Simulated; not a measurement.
# Se4Sn2Si, PBE: a self-consistent calculation at fixed positions

Program: an electronic-structure code (development build), plane waves with its own PAW datasets. The cell is a crystal's, with a point defect. It was generated, and needn't be a real material.

## Input

Lengths are in Å, energies in eV and positions fractional. Keys for the starting density, mixing and convergence are left out.

```yaml
crystal:
  lattice:
    - [4.226266, -0.053698, -0.007332]
    - [-0.053698, 4.140638, -0.05934]
    - [-0.014959, -0.121068, 8.580587]
  atoms:
    - { symbol: Se, position: [0.990719, 0.96533, 0.00049] }
    - { symbol: Se, position: [0.506805, 0.505422, 0.996166] }
    - { symbol: Se, position: [0.529813, 0.99791, 0.627511] }
    - { symbol: Se, position: [0.007906, 0.500176, 0.366912] }
    - { symbol: Sn, position: [0.508506, 0.994525, 0.260805] }
    - { symbol: Sn, position: [0.983112, 0.498742, 0.721175] }
    - { symbol: Si, position: [0.890066, 0.95812, 0.470244] }
kpoints:
  mp_grid: { grid: [4, 4, 2], shift: [0.5, 0.5, 0.5] }
magnetization:
  spin_polarized: false
scf:
  occupations: { method: fermi_dirac }
  lower_state_search: "off"
hamiltonian:
  pseudopotentials: { kind: paw }
  xc: pbe
basis:
  ecutwfc: 420
```

## Result

- Free energy: -34558.6524 eV per cell, -4936.9503 eV per atom (its zero depends on the PAW datasets)
- Energy extrapolated to zero smearing: -34558.6110 eV per cell
- Valence electrons: 96
- k-points at the start of the run: 16
- Spin: not polarised

Electrons near each atom are the smooth valence density's integral over a sphere (radii in Å: Se 1.40, Sn 1.40, Si 1.40). The spheres may overlap, only waves up to 11 Å⁻¹ are summed, and the values aren't ionic charges.

| Atom | Electrons |
|---|---|
| Se 1 | 14.83 |
| Se 2 | 14.83 |
| Se 3 | 15.30 |
| Se 4 | 15.28 |
| Sn 5 | 12.24 |
| Sn 6 | 12.09 |
| Si 7 | 4.27 |

Long-wave Fourier components of the smooth valence density, as its integral over the cell times exp(-iG·r), in electrons:

| h k l | d, Å | Re | Im |
|---|---|---|---|
| 0 0 1 | 8.578 | 3.10 | -0.87 |
| 0 0 2 | 4.289 | 6.38 | -1.00 |
| 1 0 0 | 4.225 | 1.78 | 6.03 |
| 0 1 0 | 4.138 | 1.71 | 4.17 |
| 1 0 -1 | 3.796 | 0.18 | -1.80 |
| 1 0 1 | 3.784 | -4.61 | -0.79 |
| 0 1 -1 | 3.770 | -1.61 | 4.10 |
| 0 1 1 | 3.686 | -0.79 | 0.92 |
| 0 1 -2 | 3.021 | 1.09 | 20.7 |
| 1 0 -2 | 3.016 | -2.03 | -16.8 |
| 1 0 2 | 3.004 | 2.97 | 17.7 |
| 1 -1 0 | 2.995 | -15.1 | 1.29 |
| 0 1 2 | 2.937 | 0.90 | -15.0 |
| 1 1 0 | 2.919 | -15.5 | 4.64 |

This state isn't known to be the ground state.
